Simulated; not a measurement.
# Ni6Te6, a composed functional: a self-consistent calculation at fixed positions

Program: an electronic-structure code (development build), plane waves with its own PAW datasets. The cell is a slab in vacuum. It was generated, and needn't be a real material.

## Input

Lengths are in Å, energies in eV and positions fractional. Keys for the starting density, mixing and convergence are left out.

```yaml
crystal:
  lattice:
    - [3.919379, 0.0, 0.0]
    - [0.051853, 5.234179, 0.0]
    - [0.0, 0.0, 26.01602817]
  atoms:
    - { symbol: Ni, position: [0.396361, 0.989752, 0.42013399] }
    - { symbol: Ni, position: [0.954721, 0.996245, 0.5465629] }
    - { symbol: Ni, position: [0.508638, 0.951453, 0.67327834] }
    - { symbol: Ni, position: [0.410506, 0.467776, 0.4179769] }
    - { symbol: Ni, position: [0.961249, 0.487046, 0.54911726] }
    - { symbol: Ni, position: [0.531107, 0.459104, 0.6694293] }
    - { symbol: Te, position: [0.385095, 0.235238, 0.32672166] }
    - { symbol: Te, position: [0.874094, 0.193538, 0.45628726] }
    - { symbol: Te, position: [0.479073, 0.221667, 0.5862344] }
    - { symbol: Te, position: [0.906585, 0.74387, 0.36932621] }
    - { symbol: Te, position: [0.491649, 0.733759, 0.50348607] }
    - { symbol: Te, position: [0.94824, 0.723465, 0.62729918] }
kpoints:
  mp_grid: { grid: [5, 4, 1], shift: [0.5, 0.0, 0.0] }
magnetization:
  spin_polarized: false
scf:
  occupations: { method: fermi_dirac, width: 0.056 }
  lower_state_search: "off"
hamiltonian:
  pseudopotentials: { kind: paw }
  xc:
    exchange: { pbe: { weight: 1.0, kappa: 1.054, mu: 0.2128 } }
    correlation: pbe
efield:
  axis: 3
  dipole_correction: true
  amplitude: -0.16
basis:
  ecutwfc: 420
```

## Result

- Free energy: -76901.1833 eV per cell, -6408.4319 eV per atom (its zero depends on the PAW datasets)
- Energy extrapolated to zero smearing: -76901.1391 eV per cell
- Valence electrons: 204
- k-points at the start of the run: 11
- Spin: not polarised

Electrons near each atom are the smooth valence density's integral over a sphere (radii in Å: Ni 1.38, Te 1.40). The spheres may overlap, only waves up to 11 Å⁻¹ are summed, and the values aren't ionic charges.

| Atom | Electrons |
|---|---|
| Ni 1 | 18.03 |
| Ni 2 | 18.05 |
| Ni 3 | 17.48 |
| Ni 4 | 17.74 |
| Ni 5 | 17.97 |
| Ni 6 | 17.55 |
| Te 7 | 13.97 |
| Te 8 | 14.31 |
| Te 9 | 14.31 |
| Te 10 | 14.01 |
| Te 11 | 14.26 |
| Te 12 | 14.30 |

Long-wave Fourier components of the smooth valence density, as its integral over the cell times exp(-iG·r), in electrons:

| h k l | d, Å | Re | Im |
|---|---|---|---|
| 0 0 1 | 26.016 | -156 | 14.7 |
| 0 0 2 | 13.008 | 53.7 | -13.1 |
| 0 0 3 | 8.672 | 24.6 | -3.03 |
| 0 0 4 | 6.504 | -36.5 | 15.0 |
| 0 1 0 | 5.234 | 4.16 | -1.64 |
| 0 0 5 | 5.203 | 8.05 | -6.71 |
| 0 1 1 | 5.131 | -13.4 | -1.94 |
| 0 1 -1 | 5.131 | 5.93 | 3.08 |
| 0 1 2 | 4.856 | 11.1 | 4.07 |
| 0 1 -2 | 4.856 | -4.56 | -3.82 |
| 0 1 3 | 4.481 | -1.04 | -1.22 |
| 0 1 -3 | 4.481 | -6.60 | 6.20 |
| 0 0 6 | 4.336 | 6.80 | -17.9 |
| 0 1 4 | 4.078 | -4.05 | -2.74 |

This state isn't known to be the ground state.
